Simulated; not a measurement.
# Si2Rh2La2, PBE: a self-consistent calculation at fixed positions

Program: an electronic-structure code (development build), plane waves with its own PAW datasets. The cell is a known structure type with other elements put in, at an estimated volume. It was generated, and needn't be a real material.

## Input

Lengths are in Å, energies in eV and positions fractional. Keys for the starting density, mixing and convergence are left out.

```yaml
crystal:
  lattice:
    - [0.0, 4.070677, 0.0]
    - [4.070677, 0.0, 0.0]
    - [2.035338, 2.035338, -7.267329]
  atoms:
    - { symbol: Si, position: [0.0, 0.0, 0.0] }
    - { symbol: Si, position: [0.75, 0.25, 0.5] }
    - { symbol: Rh, position: [0.16511, 0.16511, 0.66978] }
    - { symbol: Rh, position: [0.91511, 0.41511, 0.16978] }
    - { symbol: La, position: [0.5808, 0.5808, 0.8384] }
    - { symbol: La, position: [0.3308, 0.8308, 0.3384] }
kpoints:
  mp_grid: { grid: [5, 5, 3], shift: [0.0, 0.0, 0.0] }
magnetization:
  spin_polarized: false
scf:
  occupations: { method: fermi_dirac }
  lower_state_search: "off"
hamiltonian:
  pseudopotentials: { kind: paw }
  xc: pbe
basis:
  ecutwfc: 420
```

## Result

- Free energy: -26582.8071 eV per cell, -4430.4679 eV per atom (its zero depends on the PAW datasets)
- Energy extrapolated to zero smearing: -26582.7279 eV per cell
- Valence electrons: 64
- k-points at the start of the run: 24
- Spin: not polarised

Electrons near each atom are the smooth valence density's integral over a sphere (radii in Å: Si 1.40, Rh 1.40, La 1.40). The spheres may overlap, only waves up to 11 Å⁻¹ are summed, and the values aren't ionic charges.

| Atom | Electrons |
|---|---|
| Si 1 | 3.73 |
| Si 2 | 3.73 |
| Rh 3 | 16.54 |
| Rh 4 | 16.54 |
| La 5 | 8.30 |
| La 6 | 8.30 |

Long-wave Fourier components of the smooth valence density, as the integral over the cell of the density times exp(-iG·r), in electrons:

| h k l | d, Å | Re | Im |
|---|---|---|---|
| 0 1 0 | 3.920 | -4.85 | -11.6 |
| 0 1 1 | 3.920 | -4.85 | 11.6 |
| 1 0 0 | 3.920 | 11.6 | -4.85 |
| 1 0 1 | 3.920 | 11.6 | 4.85 |
| 0 0 2 | 3.634 | -14.5 | -11.3 |
| 0 1 2 | 3.117 | -14.0 | 6.12 |
| 0 1 -1 | 3.117 | -14.0 | -6.12 |
| 1 0 2 | 3.117 | -6.12 | -14.0 |
| 1 0 -1 | 3.117 | -6.12 | 14.0 |
| 1 1 0 | 2.676 | -4.45 | -22.4 |
| 1 1 2 | 2.676 | -4.45 | 22.4 |
| 1 -1 1 | 2.676 | -4.45 | 22.4 |
| 1 -1 -1 | 2.676 | -4.45 | -22.4 |
| 0 1 -2 | 2.366 | 15.0 | 2.58 |

This state isn't known to be the ground state.
